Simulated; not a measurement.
# WSr2O6Co, a composed functional +U: a self-consistent calculation at fixed positions

Program: an electronic-structure code (development build), plane waves with its own PAW datasets. The cell is a slab in vacuum. It was generated, and needn't be a real material.

## Input

Lengths are in Å, energies in eV and positions fractional. Keys for the starting density, mixing and convergence are left out.

```yaml
crystal:
  lattice:
    - [5.420736, 0.0, 0.0]
    - [-2.954515, -4.97804, 0.0]
    - [0.0, 0.0, 20.5110008]
  atoms:
    - { symbol: W, position: [0.324325, 0.709361, 0.58558824], spin: 1.0 }
    - { symbol: Sr, position: [0.309509, 0.711571, 0.41833518], spin: 0.0 }
    - { symbol: Sr, position: [0.98051, 0.030495, 0.53183472], spin: 0.0 }
    - { symbol: O, position: [0.80042, 0.207894, 0.41502766], spin: 0.0 }
    - { symbol: O, position: [0.482683, 0.020838, 0.52315226], spin: 0.0 }
    - { symbol: O, position: [0.470838, 0.539531, 0.52516391], spin: 0.0 }
    - { symbol: O, position: [0.807162, 0.704279, 0.42294275], spin: 0.0 }
    - { symbol: O, position: [0.272648, 0.180768, 0.41441176], spin: 0.0 }
    - { symbol: O, position: [0.987642, 0.516935, 0.53397204], spin: 0.0 }
    - { symbol: Co, position: [0.627404, 0.366267, 0.46766091], spin: 3.0 }
kpoints:
  mp_grid: { grid: [4, 4, 1], shift: [0.5, 0.0, 0.0] }
magnetization:
  spin_polarized: true
scf:
  occupations: { method: methfessel_paxton, width: 0.2673 }
hamiltonian:
  pseudopotentials: { kind: paw }
  xc: { exchange: r2scan, correlation: pbe }
  hubbard:
    projectors: all-electron-ortho-atomic
    sites: [{ species: Co, l: d, u_eff: 6.45 }]
efield:
  axis: 3
  dipole_correction: true
basis:
  ecutwfc: 500
```

## Result

- Free energy: -26040.6664 eV per cell, -2604.0666 eV per atom (its zero depends on the PAW datasets)
- Energy extrapolated to zero smearing: -26040.6628 eV per cell
- Valence electrons: 87
- k-points at the start of the run: 8
- Spin: collinear
- Total spin moment of the cell: about 3.0 μB

Electrons near each atom are the smooth valence density's integral over a sphere (radii in Å: W 1.40, Sr 1.40, O 0.95, Co 1.39). The spheres may overlap, only waves up to 11 Å⁻¹ are summed, and the values aren't ionic charges. The spin moments are the program's own, from other spheres that don't overlap.

| Atom | Electrons | Spin moment, μB |
|---|---|---|
| W 1 | 12.54 | 0.76 |
| Sr 2 | 7.95 | 0.01 |
| Sr 3 | 7.99 | 0.02 |
| O 4 | 5.47 | -0.69 |
| O 5 | 5.69 | 0.00 |
| O 6 | 5.70 | 0.01 |
| O 7 | 5.52 | -0.58 |
| O 8 | 5.44 | -0.74 |
| O 9 | 5.69 | -0.01 |
| Co 10 | 16.90 | 2.37 |

Eigenvalues of the Hubbard occupation matrices (spin up; spin down):

- Co 10 3d: 0.91 0.93 0.99 0.99 1.00; 0.04 0.11 0.13 0.99 0.99

Long-wave Fourier components of the smooth valence density, as its integral over the cell times exp(-iG·r), in electrons:

| h k l | d, Å | Re | Im |
|---|---|---|---|
| 0 0 1 | 20.511 | -79.6 | -5.12 |
| 0 0 2 | 10.255 | 60.0 | 8.75 |
| 0 0 3 | 6.837 | -34.7 | -9.62 |
| 0 0 4 | 5.128 | 10.9 | 7.20 |
| 0 1 0 | 4.978 | -10.6 | 0.90 |
| 1 -1 0 | 4.857 | -9.22 | -4.97 |
| 0 1 1 | 4.838 | 3.05 | 0.67 |
| 0 1 -1 | 4.838 | 17.1 | 0.19 |
| 1 -1 1 | 4.727 | 1.39 | 2.80 |
| 1 -1 -1 | 4.727 | 14.3 | 8.87 |
| 1 0 0 | 4.662 | -13.1 | -0.35 |
| 1 0 1 | 4.546 | 18.3 | -0.83 |
| 1 0 -1 | 4.546 | 6.30 | -1.23 |
| 0 1 2 | 4.478 | 3.25 | -4.77 |

This state isn't known to be the ground state.
